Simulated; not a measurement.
# PrIn2Fe2, r2SCAN: a self-consistent calculation at fixed positions

Program: an electronic-structure code (development build), plane waves with its own PAW datasets. The cell is a known structure type with other elements put in, at an estimated volume. It was generated, and needn't be a real material.

## Input

Lengths are in Å, energies in eV and positions fractional. Keys for the starting density, mixing and convergence are left out.

```yaml
crystal:
  lattice:
    - [0.0, 4.33604, 0.0]
    - [4.33604, 0.0, 0.0]
    - [2.16802, 2.16802, -5.405761]
  atoms:
    - { symbol: Pr, position: [0.0, 0.0, 0.0] }
    - { symbol: In, position: [0.3648, 0.3648, 0.2704] }
    - { symbol: In, position: [0.6352, 0.6352, 0.7296] }
    - { symbol: Fe, position: [0.75, 0.25, 0.5] }
    - { symbol: Fe, position: [0.25, 0.75, 0.5] }
kpoints:
  mp_grid: { grid: [5, 5, 4], shift: [0.0, 0.0, 0.0] }
magnetization:
  spin_polarized: false
scf:
  occupations: { method: fermi_dirac }
hamiltonian:
  pseudopotentials: { kind: paw }
  xc: r2scan
basis:
  ecutwfc: 500
```

## Result

- Free energy: -27140.3214 eV per cell, -5428.0643 eV per atom (its zero depends on the PAW datasets)
- Energy extrapolated to zero smearing: -27140.0561 eV per cell
- Valence electrons: 71
- k-points at the start of the run: 51 (the crystal's symmetry wasn't imposed)
- Spin: not polarised

Electrons near each atom are the smooth valence density's integral over a sphere (radii in Å: Pr 1.40, In 1.40, Fe 1.40). The spheres may overlap, only waves up to 11 Å⁻¹ are summed, and the values aren't ionic charges.

| Atom | Electrons |
|---|---|
| Pr 1 | 10.29 |
| In 2 | 11.87 |
| In 3 | 11.87 |
| Fe 4 | 15.70 |
| Fe 5 | 15.70 |

Long-wave Fourier components of the smooth valence density, as its integral over the cell times exp(-iG·r), in electrons:

| h k l | d, Å | Re | Im |
|---|---|---|---|
| 0 0 1 | 5.406 | -21.9 | 0.00 |
| 0 1 0 | 4.024 | -4.64 | 0.00 |
| 0 1 1 | 4.024 | -4.64 | 0.00 |
| 1 0 0 | 4.024 | -4.64 | 0.00 |
| 1 0 1 | 4.024 | -4.64 | 0.00 |
| 1 1 1 | 3.066 | -2.07 | 0.00 |
| 1 -1 0 | 3.066 | -2.06 | 0.00 |
| 0 1 2 | 2.772 | 16.5 | 0.00 |
| 0 1 -1 | 2.772 | 16.5 | 0.00 |
| 1 0 2 | 2.772 | 16.5 | 0.00 |
| 1 0 -1 | 2.772 | 16.5 | 0.00 |
| 0 0 2 | 2.703 | 12.7 | 0.00 |
| 1 1 0 | 2.667 | 24.2 | 0.00 |
| 1 1 2 | 2.667 | 24.2 | 0.00 |

This state isn't known to be the ground state.
